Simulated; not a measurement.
# Pt2Pb4, r2SCAN: a self-consistent calculation at fixed positions

Program: an electronic-structure code (development build), plane waves with its own PAW datasets. The cell is a known structure type with other elements put in, at an estimated volume. It was generated, and needn't be a real material.

## Input

Lengths are in Å, energies in eV and positions fractional. Keys for the starting density, mixing and convergence are left out.

```yaml
crystal:
  lattice:
    - [7.150303, 0.0, 0.0]
    - [0.0, 6.668001, 0.0]
    - [0.0, 0.0, 3.362269]
  atoms:
    - { symbol: Pt, position: [0.0, 0.0, 0.0] }
    - { symbol: Pt, position: [0.5, 0.5, 0.5] }
    - { symbol: Pb, position: [0.625, 0.17, 0.0] }
    - { symbol: Pb, position: [0.375, 0.83, 0.0] }
    - { symbol: Pb, position: [0.125, 0.33, 0.5] }
    - { symbol: Pb, position: [0.875, 0.67, 0.5] }
kpoints:
  mp_grid: { grid: [3, 3, 5], shift: [0.0, 0.0, 0.5] }
magnetization:
  spin_polarized: false
scf:
  occupations: { method: fermi_dirac }
  lower_state_search: "off"
hamiltonian:
  pseudopotentials: { kind: paw }
  xc: r2scan
basis:
  ecutwfc: 500
```

## Result

- Free energy: -72757.5297 eV per cell, -12126.2550 eV per atom (its zero depends on the PAW datasets)
- Energy extrapolated to zero smearing: -72757.4945 eV per cell
- Valence electrons: 92
- k-points at the start of the run: 12
- Spin: not polarised

Electrons near each atom are the smooth valence density's integral over a sphere (radii in Å: Pt 1.40, Pb 1.40). The spheres may overlap, only waves up to 11 Å⁻¹ are summed, and the values aren't ionic charges.

| Atom | Electrons |
|---|---|
| Pt 1 | 16.87 |
| Pt 2 | 16.87 |
| Pb 3 | 12.02 |
| Pb 4 | 12.02 |
| Pb 5 | 12.02 |
| Pb 6 | 12.02 |

Long-wave Fourier components of the smooth valence density, as its integral over the cell times exp(-iG·r), in electrons:

| h k l | d, Å | Re | Im |
|---|---|---|---|
| 1 1 0 | 4.877 | 15.0 | 0.00 |
| 1 -1 0 | 4.877 | 15.0 | 0.00 |
| 2 0 0 | 3.575 | 25.1 | 0.00 |
| 0 2 0 | 3.334 | 6.23 | 0.00 |
| 2 1 0 | 3.151 | -27.5 | 0.00 |
| 2 -1 0 | 3.151 | 27.5 | 0.00 |
| 1 0 1 | 3.043 | 0.58 | 0.00 |
| 1 0 -1 | 3.043 | 0.58 | 0.00 |
| 1 2 0 | 3.022 | 18.0 | 0.00 |
| 1 -2 0 | 3.022 | -18.0 | 0.00 |
| 0 1 1 | 3.002 | 36.3 | 0.00 |
| 0 1 -1 | 3.002 | 36.3 | 0.00 |
| 1 1 1 | 2.768 | 16.9 | 0.00 |
| 1 1 -1 | 2.768 | 16.9 | 0.00 |

This state isn't known to be the ground state.
